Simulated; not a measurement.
# Al2Se4Hg, PBE: a self-consistent calculation at fixed positions

Program: an electronic-structure code (development build), plane waves with its own PAW datasets. The cell is a known structure type with other elements put in, then strained and with its atoms displaced. It was generated, and needn't be a real material.

## Input

Lengths are in Å, energies in eV and positions fractional. Keys for the starting density, mixing and convergence are left out.

```yaml
crystal:
  lattice:
    - [0.012896, 5.705031, 0.082002]
    - [5.658128, 0.012896, 0.067079]
    - [2.767863, 2.776265, -5.736643]
  atoms:
    - { symbol: Al, position: [0.761845, 0.260421, 0.494375] }
    - { symbol: Se, position: [0.392478, 0.378621, 0.739993] }
    - { symbol: Se, position: [0.626209, 0.121756, 0.258634] }
    - { symbol: Se, position: [0.854322, 0.874029, 0.738698] }
    - { symbol: Se, position: [0.118726, 0.649084, 0.247589] }
    - { symbol: Hg, position: [0.987371, 0.002224, 0.015458] }
    - { symbol: Al, position: [0.49354, 0.481525, 0.011839] }
kpoints:
  mp_grid: { grid: [4, 4, 3], shift: [0.0, 0.0, 0.5] }
magnetization:
  spin_polarized: false
scf:
  occupations: { method: fermi_dirac }
  lower_state_search: "off"
hamiltonian:
  pseudopotentials: { kind: paw }
  xc: pbe
basis:
  ecutwfc: 420
```

## Result

- Free energy: -36768.4615 eV per cell, -5252.6374 eV per atom (its zero depends on the PAW datasets)
- Energy extrapolated to zero smearing: -36768.4615 eV per cell
- Valence electrons: 90
- k-points at the start of the run: 26
- Spin: not polarised

Electrons near each atom are the smooth valence density's integral over a sphere (radii in Å: Al 1.40, Se 1.40, Hg 1.40). The spheres may overlap, only waves up to 11 Å⁻¹ are summed, and the values aren't ionic charges.

| Atom | Electrons |
|---|---|
| Al 1 | 2.16 |
| Se 2 | 15.10 |
| Se 3 | 15.21 |
| Se 4 | 15.09 |
| Se 5 | 15.16 |
| Hg 6 | 18.84 |
| Al 7 | 2.04 |

Long-wave Fourier components of the smooth valence density, as its integral over the cell times exp(-iG·r), in electrons:

| h k l | d, Å | Re | Im |
|---|---|---|---|
| 0 0 1 | 5.808 | 14.7 | -1.82 |
| 1 0 0 | 5.178 | 13.3 | 5.60 |
| 0 1 0 | 5.133 | 16.5 | -0.06 |
| 1 0 1 | 5.063 | 13.9 | -5.50 |
| 0 1 1 | 5.040 | 15.6 | -1.85 |
| 1 1 1 | 4.024 | 15.1 | -3.77 |
| 1 -1 0 | 4.008 | 14.9 | -0.26 |
| 1 1 0 | 3.366 | 16.1 | 47.4 |
| 1 -1 -1 | 3.304 | 15.7 | -43.5 |
| 1 -1 1 | 3.294 | 11.3 | 45.6 |
| 1 1 2 | 3.252 | 15.4 | -47.1 |
| 1 0 -1 | 3.247 | 14.6 | 3.41 |
| 0 1 -1 | 3.231 | 11.0 | 3.56 |
| 1 0 2 | 3.162 | 13.3 | -4.22 |

This state isn't known to be the ground state.
